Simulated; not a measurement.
# S4Cs2Pd3, a composed functional: a self-consistent calculation at fixed positions

Program: an electronic-structure code (development build), plane waves with its own PAW datasets. The cell is strained, with displaced atoms. It was generated, and needn't be a real material.

## Input

Lengths are in Å, energies in eV and positions fractional. Keys for the starting density, mixing and convergence are left out.

```yaml
crystal:
  lattice:
    - [3.260024, -0.025556, 5.387024]
    - [3.158762, -7.155803, 0.094361]
    - [3.119639, 0.053368, -5.302531]
  atoms:
    - { symbol: S, position: [0.553217, 0.20552, 0.251216] }
    - { symbol: S, position: [0.235893, 0.193785, 0.595386] }
    - { symbol: S, position: [0.421053, 0.785984, 0.809621] }
    - { symbol: S, position: [0.744221, 0.79546, 0.429402] }
    - { symbol: Cs, position: [0.163902, 0.68879, 0.10096] }
    - { symbol: Cs, position: [0.804255, 0.347608, 0.803657] }
    - { symbol: Pd, position: [0.529315, 0.999346, 0.544759] }
    - { symbol: Pd, position: [0.015774, 0.016944, 0.586203] }
    - { symbol: Pd, position: [0.58557, 0.013458, 0.030862] }
kpoints:
  mp_grid: { grid: [4, 3, 4], shift: [0.0, 0.0, 0.0] }
magnetization:
  spin_polarized: false
scf:
  occupations: { method: tetrahedron }
  lower_state_search: "off"
hamiltonian:
  pseudopotentials: { kind: paw }
  xc: { exchange: r2scan, correlation: pbesol }
basis:
  ecutwfc: 500
```

## Result

- Free energy: -36014.3347 eV per cell, -4001.5927 eV per atom (its zero depends on the PAW datasets)
- Valence electrons: 96
- k-points at the start of the run: 26
- Spin: not polarised

Electrons near each atom are the smooth valence density's integral over a sphere (radii in Å: S 1.32, Cs 1.40, Pd 1.40). The spheres may overlap, only waves up to 11 Å⁻¹ are summed, and the values aren't ionic charges.

| Atom | Electrons |
|---|---|
| S 1 | 5.54 |
| S 2 | 5.64 |
| S 3 | 5.39 |
| S 4 | 5.47 |
| Cs 5 | 6.72 |
| Cs 6 | 6.69 |
| Pd 7 | 17.59 |
| Pd 8 | 17.53 |
| Pd 9 | 17.54 |

Long-wave Fourier components of the smooth valence density, as the integral over the cell of the density times exp(-iG·r), in electrons:

| h k l | d, Å | Re | Im |
|---|---|---|---|
| 0 1 0 | 7.169 | 48.6 | -2.05 |
| 1 0 -1 | 5.343 | -11.5 | -4.40 |
| 1 0 0 | 5.169 | -16.1 | 8.99 |
| 1 1 0 | 5.169 | -12.7 | 7.80 |
| 0 0 1 | 5.090 | -12.4 | 11.5 |
| 0 1 1 | 5.040 | -13.6 | 11.3 |
| 1 1 -1 | 4.315 | -17.2 | 2.29 |
| 1 -1 -1 | 4.254 | -20.6 | -1.44 |
| 1 -1 0 | 3.619 | -17.2 | 6.63 |
| 1 2 0 | 3.619 | -15.8 | 8.25 |
| 0 1 -1 | 3.610 | -17.2 | -3.74 |
| 0 2 0 | 3.584 | 23.1 | -4.61 |
| 0 2 1 | 3.556 | -15.2 | 7.78 |
| 1 1 1 | 3.189 | 11.5 | 13.3 |

This state isn't known to be the ground state.
